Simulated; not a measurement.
# Ga3Mg3La3, PBE: a self-consistent calculation at fixed positions

Program: an electronic-structure code (development build), plane waves with its own PAW datasets. The cell is a slab in vacuum. It was generated, and needn't be a real material.

## Input

Lengths are in Å, energies in eV and positions fractional. Keys for the starting density, mixing and convergence are left out.

```yaml
crystal:
  lattice:
    - [7.39813, 0.0, 0.0]
    - [0.27968, -4.564708, 0.0]
    - [0.0, 0.0, 22.07039876]
  atoms:
    - { symbol: Ga, position: [0.915912, 0.480066, 0.58790676] }
    - { symbol: Ga, position: [0.430128, 0.472972, 0.48705332] }
    - { symbol: Ga, position: [0.937524, 0.992134, 0.38513124] }
    - { symbol: Mg, position: [0.172015, 0.495842, 0.38674388] }
    - { symbol: Mg, position: [0.296811, 0.480435, 0.61486876] }
    - { symbol: Mg, position: [0.806904, 0.491631, 0.46047011] }
    - { symbol: La, position: [0.520641, 0.997135, 0.38656094] }
    - { symbol: La, position: [0.139652, 0.99601, 0.51469633] }
    - { symbol: La, position: [0.62248, 0.976146, 0.5593023] }
kpoints:
  mp_grid: { grid: [3, 4, 1], shift: [0.0, 0.0, 0.0] }
magnetization:
  spin_polarized: false
scf:
  occupations: { method: fermi_dirac, width: 0.056 }
  lower_state_search: "off"
hamiltonian:
  pseudopotentials: { kind: paw }
  xc: pbe
efield:
  axis: 3
  dipole_correction: true
  amplitude: -0.132
basis:
  ecutwfc: 420
```

## Result

- Free energy: -35870.5028 eV per cell, -3985.6114 eV per atom (its zero depends on the PAW datasets)
- Energy extrapolated to zero smearing: -35870.4468 eV per cell
- Valence electrons: 102
- k-points at the start of the run: 7
- Spin: not polarised

Electrons near each atom are the smooth valence density's integral over a sphere (radii in Å: Ga 1.40, Mg 1.40, La 1.40). The spheres may overlap, only waves up to 11 Å⁻¹ are summed, and the values aren't ionic charges.

| Atom | Electrons |
|---|---|
| Ga 1 | 11.86 |
| Ga 2 | 12.07 |
| Ga 3 | 11.88 |
| Mg 4 | 8.87 |
| Mg 5 | 8.80 |
| Mg 6 | 8.93 |
| La 7 | 8.18 |
| La 8 | 8.24 |
| La 9 | 8.22 |

Long-wave Fourier components of the smooth valence density, as the integral over the cell of the density times exp(-iG·r), in electrons:

| h k l | d, Å | Re | Im |
|---|---|---|---|
| 0 0 1 | 22.070 | -86.9 | -7.23 |
| 0 0 2 | 11.035 | 49.7 | 9.12 |
| 1 0 0 | 7.384 | 6.15 | -2.18 |
| 0 0 3 | 7.357 | -8.63 | -4.47 |
| 1 0 1 | 7.003 | -2.65 | -1.46 |
| 1 0 -1 | 7.003 | -5.04 | 3.52 |
| 1 0 2 | 6.137 | -3.49 | 4.60 |
| 1 0 -2 | 6.137 | -0.75 | -1.63 |
| 0 0 4 | 5.518 | -18.6 | -3.18 |
| 1 0 3 | 5.212 | 9.64 | -4.26 |
| 1 0 -3 | 5.212 | 8.92 | -2.05 |
| 0 1 0 | 4.565 | -15.3 | -3.06 |
| 0 1 1 | 4.470 | 15.4 | -8.38 |
| 0 1 -1 | 4.470 | 13.3 | 13.9 |

This state isn't known to be the ground state.
